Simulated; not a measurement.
# Pd3Tl3Gd3, PBE: a self-consistent calculation at fixed positions

Program: an electronic-structure code (development build), plane waves with its own PAW datasets. The cell is a known structure type with other elements put in, at an estimated volume. It was generated, and needn't be a real material.

## Input

Lengths are in Å, energies in eV and positions fractional. Keys for the starting density, mixing and convergence are left out.

```yaml
crystal:
  lattice:
    - [3.94398448, 6.8311818, 0.0]
    - [-3.94398448, 6.8311818, 0.0]
    - [0.0, 0.0, 3.94095574]
  atoms:
    - { symbol: Pd, position: [0.0, 0.0, 0.5], spin: 1.0 }
    - { symbol: Tl, position: [0.245, 0.755, 0.0] }
    - { symbol: Tl, position: [0.755, 0.0, 0.0] }
    - { symbol: Tl, position: [0.0, 0.245, 0.0] }
    - { symbol: Gd, position: [0.585, 0.415, 0.5], spin: -7.0 }
    - { symbol: Gd, position: [0.415, 0.0, 0.5], spin: 7.0 }
    - { symbol: Gd, position: [0.0, 0.585, 0.5], spin: -7.0 }
    - { symbol: Pd, position: [0.3333, 0.3334, 0.0], spin: 1.0 }
    - { symbol: Pd, position: [0.6667, 0.6666, 0.0], spin: -1.0 }
kpoints:
  mp_grid: { grid: [3, 3, 5], shift: [0.0, 0.0, 0.5] }
magnetization:
  spin_polarized: true
scf:
  occupations: { method: fermi_dirac }
hamiltonian:
  pseudopotentials: { kind: paw }
  xc: pbe
basis:
  ecutwfc: 420
```

## Result

- Free energy: -83253.4913 eV per cell, -9250.3879 eV per atom (its zero depends on the PAW datasets)
- Energy extrapolated to zero smearing: -83253.3733 eV per cell
- Valence electrons: 147
- k-points at the start of the run: 15
- Spin: collinear
- Total spin moment of the cell: about -7.1 μB

Electrons near each atom are the smooth valence density's integral over a sphere (radii in Å: Pd 1.40, Tl 1.40, Gd 1.40). The spheres may overlap, only waves up to 11 Å⁻¹ are summed, and the values aren't ionic charges. The spin moments are the program's own, from other spheres that don't overlap.

| Atom | Electrons | Spin moment, μB |
|---|---|---|
| Pd 1 | 17.40 | 0.00 |
| Tl 2 | 11.41 | 0.00 |
| Tl 3 | 11.41 | 0.00 |
| Tl 4 | 11.41 | 0.00 |
| Gd 5 | 15.65 | -6.94 |
| Gd 6 | 15.65 | 6.94 |
| Gd 7 | 15.65 | -6.94 |
| Pd 8 | 17.26 | 0.00 |
| Pd 9 | 17.26 | 0.00 |

Long-wave Fourier components of the smooth valence density, as its integral over the cell times exp(-iG·r), in electrons:

| h k l | d, Å | Re | Im |
|---|---|---|---|
| 1 1 0 | 6.831 | 0.64 | 0.00 |
| 0 1 0 | 6.831 | 0.62 | 0.00 |
| 1 0 0 | 6.831 | 0.64 | 0.00 |
| 1 2 0 | 3.944 | 17.8 | -6.84 |
| 2 1 0 | 3.944 | 17.8 | 6.84 |
| 1 -1 0 | 3.944 | 17.8 | -6.84 |
| 0 0 1 | 3.941 | 2.48 | 0.00 |
| 2 2 0 | 3.416 | 14.7 | 0.00 |
| 0 2 0 | 3.416 | 14.7 | 0.00 |
| 2 0 0 | 3.416 | 14.7 | 0.00 |
| 1 1 1 | 3.414 | -9.03 | 0.00 |
| 1 1 -1 | 3.414 | -9.03 | 0.00 |
| 0 1 1 | 3.414 | -9.04 | 0.00 |
| 0 1 -1 | 3.414 | -9.04 | 0.00 |

This state isn't known to be the ground state.
